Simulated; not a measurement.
# S2KPt2, a composed functional: a self-consistent calculation at fixed positions

Program: an electronic-structure code (development build), plane waves with its own PAW datasets. The cell is a known structure type with other elements put in, then strained and with its atoms displaced. It was generated, and needn't be a real material.

## Input

Lengths are in Å, energies in eV and positions fractional. Keys for the starting density, mixing and convergence are left out.

```yaml
crystal:
  lattice:
    - [-0.0105, 3.773534, -0.03197]
    - [3.843859, -0.0105, -0.004759]
    - [1.924732, 1.935612, -6.411538]
  atoms:
    - { symbol: S, position: [0.336678, 0.379379, 0.280246] }
    - { symbol: S, position: [0.669401, 0.627314, 0.715052] }
    - { symbol: K, position: [0.991252, 0.02368, 0.008905] }
    - { symbol: Pt, position: [0.713062, 0.210289, 0.51326] }
    - { symbol: Pt, position: [0.274699, 0.709658, 0.509582] }
kpoints:
  mp_grid: { grid: [5, 5, 3], shift: [0.0, 0.5, 0.5] }
magnetization:
  spin_polarized: false
scf:
  occupations: { method: fermi_dirac, width: 0.035 }
  lower_state_search: "off"
hamiltonian:
  pseudopotentials: { kind: paw }
  xc:
    exchange: { pbe: { weight: 1.0, kappa: 0.575, mu: 0.1318 } }
    correlation: { pbe: { weight: 1.0, beta: 0.0744 } }
basis:
  ecutwfc: 420
```

## Result

- Free energy: -28024.3262 eV per cell, -5604.8652 eV per atom (its zero depends on the PAW datasets)
- Energy extrapolated to zero smearing: -28024.3183 eV per cell
- Valence electrons: 57
- k-points at the start of the run: 38
- Spin: not polarised

Electrons near each atom are the smooth valence density's integral over a sphere (radii in Å: S 1.32, K 1.40, Pt 1.40). The spheres may overlap, only waves up to 11 Å⁻¹ are summed, and the values aren't ionic charges.

| Atom | Electrons |
|---|---|
| S 1 | 5.61 |
| S 2 | 5.80 |
| K 3 | 7.87 |
| Pt 4 | 17.46 |
| Pt 5 | 17.51 |

Long-wave Fourier components of the smooth valence density, as its integral over the cell times exp(-iG·r), in electrons:

| h k l | d, Å | Re | Im |
|---|---|---|---|
| 0 0 1 | 6.393 | -26.2 | 1.80 |
| 0 1 1 | 3.684 | 2.38 | -1.08 |
| 0 1 0 | 3.678 | 0.90 | -0.84 |
| 1 0 1 | 3.635 | 5.38 | -0.10 |
| 1 0 0 | 3.602 | -2.40 | 0.15 |
| 0 0 2 | 3.196 | 22.6 | -4.08 |
| 0 1 2 | 2.858 | 8.41 | -1.23 |
| 0 1 -1 | 2.851 | 8.31 | -0.63 |
| 1 0 2 | 2.849 | 4.91 | 0.15 |
| 1 0 -1 | 2.801 | 13.0 | 0.84 |
| 1 -1 0 | 2.700 | -10.2 | 4.99 |
| 1 1 1 | 2.685 | -9.98 | -4.93 |
| 1 -1 1 | 2.497 | 21.1 | -4.31 |
| 1 1 2 | 2.488 | 20.8 | 1.71 |

This state isn't known to be the ground state.
